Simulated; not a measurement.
# O2S2Nd2Cu2, a composed functional: a self-consistent calculation at fixed positions

Program: an electronic-structure code (development build), plane waves with its own PAW datasets. The cell is a known structure type with other elements put in, then strained and with its atoms displaced. It was generated, and needn't be a real material.

## Input

Lengths are in Å, energies in eV and positions fractional. Keys for the starting density, mixing and convergence are left out.

```yaml
crystal:
  lattice:
    - [3.979911, -0.242508, -0.026181]
    - [-0.242508, 3.83091, -0.02034]
    - [-0.055802, -0.043352, 8.306523]
  atoms:
    - { symbol: O, position: [0.243446, 0.803874, 0.980765] }
    - { symbol: O, position: [0.738866, 0.279141, 0.006551] }
    - { symbol: S, position: [0.306186, 0.270918, 0.642385] }
    - { symbol: S, position: [0.78862, 0.731793, 0.353921] }
    - { symbol: Nd, position: [0.241771, 0.337617, 0.127989] }
    - { symbol: Nd, position: [0.714746, 0.770463, 0.830736] }
    - { symbol: Cu, position: [0.230465, 0.785371, 0.499377] }
    - { symbol: Cu, position: [0.747987, 0.242152, 0.492939] }
kpoints:
  mp_grid: { grid: [5, 5, 2], shift: [0.5, 0.0, 0.5] }
magnetization:
  spin_polarized: false
scf:
  occupations: { method: methfessel_paxton, width: 0.0583 }
  lower_state_search: "off"
hamiltonian:
  pseudopotentials: { kind: paw }
  xc: { exchange: slater, correlation: lda }
basis:
  ecutwfc: 420
```

## Result

- Free energy: -30255.7377 eV per cell, -3781.9672 eV per atom (its zero depends on the PAW datasets)
- Energy extrapolated to zero smearing: -30255.7363 eV per cell
- Valence electrons: 90
- k-points at the start of the run: 25
- Spin: not polarised

Electrons near each atom are the smooth valence density's integral over a sphere (radii in Å: O 0.95, S 1.32, Nd 1.40, Cu 1.40). The spheres may overlap, only waves up to 11 Å⁻¹ are summed, and the values aren't ionic charges.

| Atom | Electrons |
|---|---|
| O 1 | 5.69 |
| O 2 | 5.67 |
| S 3 | 5.60 |
| S 4 | 5.61 |
| Nd 5 | 11.73 |
| Nd 6 | 11.59 |
| Cu 7 | 19.10 |
| Cu 8 | 19.07 |

Long-wave Fourier components of the smooth valence density, as its integral over the cell times exp(-iG·r), in electrons:

| h k l | d, Å | Re | Im |
|---|---|---|---|
| 0 0 1 | 8.306 | -16.9 | 1.41 |
| 0 0 2 | 4.153 | 35.9 | 0.99 |
| 1 0 0 | 3.956 | -0.27 | 0.06 |
| 0 1 0 | 3.809 | 0.80 | 0.62 |
| 1 0 -1 | 3.592 | 3.80 | 1.58 |
| 1 0 1 | 3.552 | -8.09 | -5.20 |
| 0 1 -1 | 3.478 | 2.41 | -4.62 |
| 0 1 1 | 3.447 | -12.9 | 3.24 |
| 1 -1 0 | 2.931 | -20.3 | -2.82 |
| 1 0 -2 | 2.885 | 17.9 | -2.93 |
| 1 0 2 | 2.844 | -13.1 | -2.94 |
| 0 1 -2 | 2.824 | 19.3 | -8.04 |
| 0 1 2 | 2.791 | -10.4 | 0.71 |
| 0 0 3 | 2.768 | -25.9 | -5.16 |

This state isn't known to be the ground state.
